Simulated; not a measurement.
# SmO6C3H3, r2SCAN: a self-consistent calculation at fixed positions

Program: an electronic-structure code (development build), plane waves with its own PAW datasets. The cell is a known structure type with other elements put in, then strained and with its atoms displaced. It was generated, and needn't be a real material.

## Input

Lengths are in Å, energies in eV and positions fractional. Keys for the starting density, mixing and convergence are left out.

```yaml
crystal:
  lattice:
    - [5.17876, 2.998875, 1.33457]
    - [-5.174298, 2.992715, 1.33103]
    - [-0.003104, -5.987884, 1.324436]
  atoms:
    - { symbol: Sm, position: [0.790432, 0.785695, 0.785287] }
    - { symbol: O, position: [0.206987, 0.210129, 0.458427] }
    - { symbol: O, position: [0.463298, 0.200695, 0.209804] }
    - { symbol: O, position: [0.207524, 0.470217, 0.205269] }
    - { symbol: O, position: [0.907407, 0.513146, 0.90791] }
    - { symbol: O, position: [0.915305, 0.903287, 0.509958] }
    - { symbol: O, position: [0.51302, 0.91563, 0.912513] }
    - { symbol: C, position: [0.181996, 0.641639, 0.181034] }
    - { symbol: C, position: [0.172551, 0.182081, 0.64005] }
    - { symbol: C, position: [0.638291, 0.179794, 0.17214] }
    - { symbol: H, position: [0.4112, 0.918899, 0.412672] }
    - { symbol: H, position: [0.413675, 0.42002, 0.933393] }
    - { symbol: H, position: [0.925137, 0.404124, 0.409671] }
kpoints:
  mp_grid: { grid: [5, 5, 5], shift: [0.0, 0.0, 0.5] }
magnetization:
  spin_polarized: false
scf:
  occupations: { method: fermi_dirac }
  lower_state_search: standard
hamiltonian:
  pseudopotentials: { kind: paw }
  xc: r2scan
basis:
  ecutwfc: 500
```

## Result

- Free energy: -12470.3918 eV per cell, -959.2609 eV per atom (its zero depends on the PAW datasets)
- Energy extrapolated to zero smearing: -12470.2578 eV per cell
- Valence electrons: 67
- k-points at the start of the run: 63
- Spin: not polarised

Electrons near each atom are the smooth valence density's integral over a sphere (radii in Å: Sm 1.40, O 0.95, C 1.06, H 0.66). The spheres may overlap, only waves up to 11 Å⁻¹ are summed, and the values aren't ionic charges.

| Atom | Electrons |
|---|---|
| Sm 1 | 13.52 |
| O 2 | 5.98 |
| O 3 | 6.07 |
| O 4 | 6.14 |
| O 5 | 6.02 |
| O 6 | 6.06 |
| O 7 | 6.11 |
| C 8 | 6.05 |
| C 9 | 5.67 |
| C 10 | 6.06 |
| H 11 | 0.99 |
| H 12 | 0.91 |
| H 13 | 0.95 |

Long-wave Fourier components of the smooth valence density, as its integral over the cell times exp(-iG·r), in electrons:

| h k l | d, Å | Re | Im |
|---|---|---|---|
| 1 0 -1 | 5.187 | 10.4 | -0.34 |
| 0 1 -1 | 5.181 | 10.5 | 0.09 |
| 1 -1 0 | 5.176 | 9.85 | -0.67 |
| 1 0 0 | 3.648 | 3.77 | 1.70 |
| 0 1 0 | 3.646 | 3.39 | 2.13 |
| 0 0 1 | 3.644 | 3.50 | 1.58 |
| 1 1 -2 | 2.995 | -5.04 | -0.96 |
| 2 -1 -1 | 2.992 | -5.28 | 0.99 |
| 1 -2 1 | 2.989 | -5.12 | -1.99 |
| 1 1 -1 | 2.986 | -13.9 | 10.4 |
| 1 -1 1 | 2.980 | -14.0 | 10.6 |
| 1 -1 -1 | 2.980 | -14.7 | -10.5 |
| 2 0 -2 | 2.593 | 16.9 | -0.52 |
| 0 2 -2 | 2.591 | 16.0 | 0.99 |

This state isn't known to be the ground state.
